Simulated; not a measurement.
# Cu4Si2Mg2S8, PBE: a self-consistent calculation at fixed positions

Program: an electronic-structure code (development build), plane waves with its own PAW datasets. The cell is disordered. It was generated, and needn't be a real material.

## Input

Lengths are in Å, energies in eV and positions fractional. Keys for the starting density, mixing and convergence are left out.

```yaml
crystal:
  lattice:
    - [5.566728, -0.495545, 0.771107]
    - [-0.044852, 7.779465, -0.648741]
    - [0.780576, -0.717021, 7.470328]
  atoms:
    - { symbol: Cu, position: [0.228065, 0.037631, 0.878734] }
    - { symbol: Cu, position: [0.233305, 0.325738, 0.592608] }
    - { symbol: Cu, position: [0.435302, 0.665401, 0.212425] }
    - { symbol: Cu, position: [0.769892, 0.827632, 0.934052] }
    - { symbol: Si, position: [0.990343, 0.732457, 0.42648] }
    - { symbol: Si, position: [0.855455, 0.518702, 0.74737] }
    - { symbol: Mg, position: [0.351536, 0.281688, 0.189747] }
    - { symbol: Mg, position: [0.734079, 0.41687, 0.39996] }
    - { symbol: S, position: [0.915225, 0.600547, 0.107136] }
    - { symbol: S, position: [0.834171, 0.981842, 0.66046] }
    - { symbol: S, position: [0.963478, 0.121229, 0.39269] }
    - { symbol: S, position: [0.791456, 0.185545, 0.966349] }
    - { symbol: S, position: [0.605512, 0.238375, 0.70517] }
    - { symbol: S, position: [0.296633, 0.977116, 0.510049] }
    - { symbol: S, position: [0.629591, 0.025795, 0.244462] }
    - { symbol: S, position: [0.289851, 0.454728, 0.925396] }
kpoints:
  mp_grid: { grid: [4, 3, 3], shift: [0.0, 0.0, 0.0] }
magnetization:
  spin_polarized: false
scf:
  occupations: { method: fermi_dirac }
  lower_state_search: "off"
hamiltonian:
  pseudopotentials: { kind: paw }
  xc: pbe
basis:
  ecutwfc: 420
```

## Result

- Free energy: -38828.8642 eV per cell, -2426.8040 eV per atom (its zero depends on the PAW datasets)
- Energy extrapolated to zero smearing: -38828.7476 eV per cell
- Valence electrons: 152
- k-points at the start of the run: 19
- Spin: not polarised

Electrons near each atom are the smooth valence density's integral over a sphere (radii in Å: Cu 1.40, Si 1.40, Mg 1.40, S 1.32). The spheres may overlap, only waves up to 11 Å⁻¹ are summed, and the values aren't ionic charges.

| Atom | Electrons |
|---|---|
| Cu 1 | 18.04 |
| Cu 2 | 18.27 |
| Cu 3 | 18.12 |
| Cu 4 | 18.24 |
| Si 5 | 3.01 |
| Si 6 | 2.93 |
| Mg 7 | 8.83 |
| Mg 8 | 8.85 |
| S 9 | 5.18 |
| S 10 | 5.31 |
| S 11 | 5.28 |
| S 12 | 5.18 |
| S 13 | 5.26 |
| S 14 | 5.17 |
| S 15 | 5.21 |
| S 16 | 5.12 |

Long-wave Fourier components of the smooth valence density, as its integral over the cell times exp(-iG·r), in electrons:

| h k l | d, Å | Re | Im |
|---|---|---|---|
| 0 1 0 | 7.667 | 7.75 | -10.4 |
| 0 0 1 | 7.222 | 12.3 | 1.42 |
| 0 1 -1 | 5.727 | 0.54 | 3.95 |
| 1 0 0 | 5.457 | -8.57 | -11.0 |
| 1 0 1 | 4.941 | 0.94 | 29.6 |
| 0 1 1 | 4.887 | 29.4 | 45.5 |
| 1 -1 0 | 4.587 | 34.8 | 5.86 |
| 1 -1 1 | 4.507 | 23.0 | 12.6 |
| 1 1 0 | 4.318 | -15.4 | -1.46 |
| 1 0 -1 | 3.937 | -8.63 | -10.9 |
| 1 1 1 | 3.871 | -12.0 | -17.8 |
| 0 2 0 | 3.833 | -6.54 | 6.42 |
| 0 2 -1 | 3.631 | 20.1 | -24.6 |
| 0 0 2 | 3.611 | 2.12 | 7.45 |

This state isn't known to be the ground state.
